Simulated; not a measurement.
# Cl4Bi2Ag2S2, PBE: a self-consistent calculation at fixed positions

Program: an electronic-structure code (development build), plane waves with its own PAW datasets. The cell is strained, with displaced atoms. It was generated, and needn't be a real material.

## Input

Lengths are in Å, energies in eV and positions fractional. Keys for the starting density, mixing and convergence are left out.

```yaml
crystal:
  lattice:
    - [3.908773, 0.06829, 0.001093]
    - [1.836483, -6.564075, 0.064014]
    - [-0.002429, 0.081686, -8.842056]
  atoms:
    - { symbol: Cl, position: [0.424202, 0.296513, 0.453446] }
    - { symbol: Cl, position: [0.670783, 0.683414, 0.926247] }
    - { symbol: Cl, position: [0.64392, 0.690251, 0.557895] }
    - { symbol: Cl, position: [0.345958, 0.355393, 0.07449] }
    - { symbol: Bi, position: [0.317732, 0.413899, 0.747069] }
    - { symbol: Bi, position: [0.722818, 0.582977, 0.253583] }
    - { symbol: Ag, position: [0.925705, 0.003346, 0.492796] }
    - { symbol: Ag, position: [0.990433, 0.007716, 0.996201] }
    - { symbol: S, position: [0.924983, 0.164615, 0.741774] }
    - { symbol: S, position: [0.129655, 0.82806, 0.253508] }
kpoints:
  mp_grid: { grid: [5, 3, 2], shift: [0.0, 0.0, 0.5] }
magnetization:
  spin_polarized: false
scf:
  occupations: { method: fermi_dirac }
  lower_state_search: "off"
hamiltonian:
  pseudopotentials: { kind: paw }
  xc: pbe
basis:
  ecutwfc: 420
```

## Result

- Free energy: -46101.3452 eV per cell, -4610.1345 eV per atom (its zero depends on the PAW datasets)
- Energy extrapolated to zero smearing: -46101.3450 eV per cell
- Valence electrons: 108
- k-points at the start of the run: 15
- Spin: not polarised

Electrons near each atom are the smooth valence density's integral over a sphere (radii in Å: Cl 1.28, Bi 1.40, Ag 1.40, S 1.32). The spheres may overlap, only waves up to 11 Å⁻¹ are summed, and the values aren't ionic charges.

| Atom | Electrons |
|---|---|
| Cl 1 | 6.26 |
| Cl 2 | 6.20 |
| Cl 3 | 6.21 |
| Cl 4 | 6.22 |
| Bi 5 | 12.66 |
| Bi 6 | 12.68 |
| Ag 7 | 18.11 |
| Ag 8 | 17.92 |
| S 9 | 5.47 |
| S 10 | 5.46 |

Long-wave Fourier components of the smooth valence density, as its integral over the cell times exp(-iG·r), in electrons:

| h k l | d, Å | Re | Im |
|---|---|---|---|
| 0 0 1 | 8.841 | -1.61 | 0.03 |
| 0 1 0 | 6.594 | 7.42 | -0.67 |
| 0 1 -1 | 5.334 | -13.6 | 0.34 |
| 0 1 1 | 5.239 | 10.6 | 0.77 |
| 0 0 2 | 4.420 | 15.8 | 1.39 |
| 1 0 0 | 3.783 | 16.0 | 8.84 |
| 1 1 0 | 3.711 | 22.3 | 7.12 |
| 0 1 -2 | 3.704 | 38.2 | -3.97 |
| 0 1 2 | 3.640 | 34.3 | 1.92 |
| 1 0 1 | 3.483 | 11.8 | -7.92 |
| 1 0 -1 | 3.472 | -4.93 | -5.09 |
| 1 1 -1 | 3.429 | 9.11 | -5.93 |
| 1 1 1 | 3.414 | -8.01 | -5.29 |
| 0 2 0 | 3.297 | 22.2 | -1.49 |

This state isn't known to be the ground state.
